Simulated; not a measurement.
# Ta2Al2O8Tl3C3, LDA: a self-consistent calculation at fixed positions

Program: an electronic-structure code (development build), plane waves with its own PAW datasets. The cell is a stack of two films. It was generated, and needn't be a real material.

## Input

Lengths are in Å, energies in eV and positions fractional. Keys for the starting density, mixing and convergence are left out.

```yaml
crystal:
  lattice:
    - [4.025899, 0.001841, 0.016933]
    - [-0.98197, -7.94323, 0.147323]
    - [0.049011, -0.216101, 11.282388]
  atoms:
    - { symbol: Ta, position: [0.234971, 0.869017, 0.338039] }
    - { symbol: Ta, position: [0.955718, 0.414677, 0.375186] }
    - { symbol: Al, position: [0.390199, 0.193758, 0.241542] }
    - { symbol: Al, position: [0.131924, 0.606139, 0.070707] }
    - { symbol: O, position: [0.38408, 0.29651, 0.075667] }
    - { symbol: O, position: [0.110849, 0.525807, 0.224897] }
    - { symbol: O, position: [0.606293, 0.615377, 0.016615] }
    - { symbol: O, position: [0.921413, 0.197944, 0.279818] }
    - { symbol: O, position: [0.402566, 0.987641, 0.16266] }
    - { symbol: O, position: [0.206729, 0.797553, 0.170811] }
    - { symbol: O, position: [0.728477, 0.921257, 0.336175] }
    - { symbol: O, position: [0.495873, 0.371275, 0.387723] }
    - { symbol: Tl, position: [0.878851, 0.96085, 0.500451] }
    - { symbol: Tl, position: [0.864215, 0.477005, 0.680077] }
    - { symbol: Tl, position: [0.830369, 0.985088, 0.856603] }
    - { symbol: C, position: [0.35202, 0.507422, 0.522213] }
    - { symbol: C, position: [0.36263, 0.980997, 0.675587] }
    - { symbol: C, position: [0.417008, 0.442758, 0.876116] }
kpoints:
  mp_grid: { grid: [5, 3, 2], shift: [0.5, 0.0, 0.0] }
magnetization:
  spin_polarized: false
scf:
  occupations: { method: methfessel_paxton, width: 0.1441 }
  lower_state_search: "off"
hamiltonian:
  pseudopotentials: { kind: paw }
  xc: lda
basis:
  ecutwfc: 420
```

## Result

- Free energy: -58975.0137 eV per cell, -3276.3896 eV per atom (its zero depends on the PAW datasets)
- Energy extrapolated to zero smearing: -58975.0148 eV per cell
- Valence electrons: 131
- k-points at the start of the run: 16
- Spin: not polarised

Electrons near each atom are the smooth valence density's integral over a sphere (radii in Å: Ta 1.40, Al 1.40, O 0.95, Tl 1.40, C 1.06). The spheres may overlap, only waves up to 11 Å⁻¹ are summed, and the values aren't ionic charges.

| Atom | Electrons |
|---|---|
| Ta 1 | 11.46 |
| Ta 2 | 11.60 |
| Al 3 | 2.62 |
| Al 4 | 2.46 |
| O 5 | 5.35 |
| O 6 | 5.67 |
| O 7 | 5.44 |
| O 8 | 5.64 |
| O 9 | 5.52 |
| O 10 | 5.62 |
| O 11 | 5.75 |
| O 12 | 5.73 |
| Tl 13 | 11.56 |
| Tl 14 | 11.14 |
| Tl 15 | 11.08 |
| C 16 | 3.19 |
| C 17 | 3.00 |
| C 18 | 2.87 |

Long-wave Fourier components of the smooth valence density, as its integral over the cell times exp(-iG·r), in electrons:

| h k l | d, Å | Re | Im |
|---|---|---|---|
| 0 0 1 | 11.276 | -15.9 | -29.2 |
| 0 1 0 | 7.938 | 3.55 | 1.51 |
| 0 1 1 | 6.611 | -0.34 | -1.20 |
| 0 1 -1 | 6.377 | -1.92 | 6.18 |
| 0 0 2 | 5.638 | -11.4 | 14.7 |
| 0 1 2 | 4.682 | 0.38 | 10.7 |
| 0 1 -2 | 4.516 | -6.33 | -8.10 |
| 1 0 0 | 3.995 | 11.1 | 2.97 |
| 0 2 0 | 3.969 | 35.9 | 30.3 |
| 0 2 1 | 3.790 | -1.48 | -4.35 |
| 1 0 1 | 3.781 | -34.4 | -7.15 |
| 1 -1 0 | 3.760 | -4.62 | 3.03 |
| 0 0 3 | 3.759 | 7.71 | -4.52 |
| 1 0 -1 | 3.750 | 3.66 | -5.47 |

This state isn't known to be the ground state.
